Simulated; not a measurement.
# Y2C2I2, r2SCAN: a self-consistent calculation at fixed positions

Program: an electronic-structure code (development build), plane waves with its own PAW datasets. The cell matches entry 8103927 of the Crystallography Open Database, at 1.016 times its volume per atom.

## Input

Lengths are in Å, energies in eV and positions fractional. Keys for the starting density, mixing and convergence are left out.

```yaml
crystal:
  lattice:
    - [0.0, 3.885885, 0.0]
    - [3.60545, -1.942943, 0.0]
    - [0.544074, 0.0, -10.451404]
  atoms:
    - { symbol: "Y", position: [0.147, 0.294, 0.864] }
    - { symbol: "Y", position: [0.853, 0.706, 0.136] }
    - { symbol: C, position: [0.42366, 0.84732, 0.9694] }
    - { symbol: C, position: [0.57634, 0.15268, 0.0306] }
    - { symbol: I, position: [0.1707, 0.3414, 0.3324] }
    - { symbol: I, position: [0.8293, 0.6586, 0.6676] }
kpoints:
  mp_grid: { grid: [5, 5, 2], shift: [0.0, 0.5, 0.0] }
magnetization:
  spin_polarized: false
scf:
  occupations: { method: fermi_dirac }
  lower_state_search: "off"
hamiltonian:
  pseudopotentials: { kind: paw }
  xc: r2scan
basis:
  ecutwfc: 500
```

## Result

- Free energy: -23285.1124 eV per cell, -3880.8521 eV per atom (its zero depends on the PAW datasets)
- Energy extrapolated to zero smearing: -23285.0801 eV per cell
- Valence electrons: 64
- k-points at the start of the run: 18
- Spin: not polarised

Electrons near each atom are the smooth valence density's integral over a sphere (radii in Å: Y 1.40, C 1.06, I 1.40). The spheres may overlap, only waves up to 11 Å⁻¹ are summed, and the values aren't ionic charges.

| Atom | Electrons |
|---|---|
| Y 1 | 8.90 |
| Y 2 | 8.90 |
| C 3 | 4.28 |
| C 4 | 4.28 |
| I 5 | 15.18 |
| I 6 | 15.18 |

Long-wave Fourier components of the smooth valence density, as its integral over the cell times exp(-iG·r), in electrons:

| h k l | d, Å | Re | Im |
|---|---|---|---|
| 0 0 1 | 10.451 | 4.85 | 0.00 |
| 0 0 2 | 5.226 | -10.2 | 0.00 |
| 0 1 0 | 3.601 | -13.1 | 0.00 |
| 0 0 3 | 3.484 | 17.2 | 0.00 |
| 0 1 1 | 3.460 | -1.96 | 0.00 |
| 1 0 0 | 3.420 | 13.2 | 0.00 |
| 1 -1 0 | 3.420 | 13.2 | 0.00 |
| 0 1 -1 | 3.351 | 15.2 | 0.00 |
| 1 -1 -1 | 3.274 | -14.3 | 0.00 |
| 1 0 1 | 3.274 | -14.3 | 0.00 |
| 1 0 -1 | 3.227 | 4.06 | 0.00 |
| 1 -1 1 | 3.227 | 4.06 | 0.00 |
| 0 1 2 | 3.040 | 31.7 | 0.00 |
| 0 1 -2 | 2.895 | -14.0 | 0.00 |

This state isn't known to be the ground state.
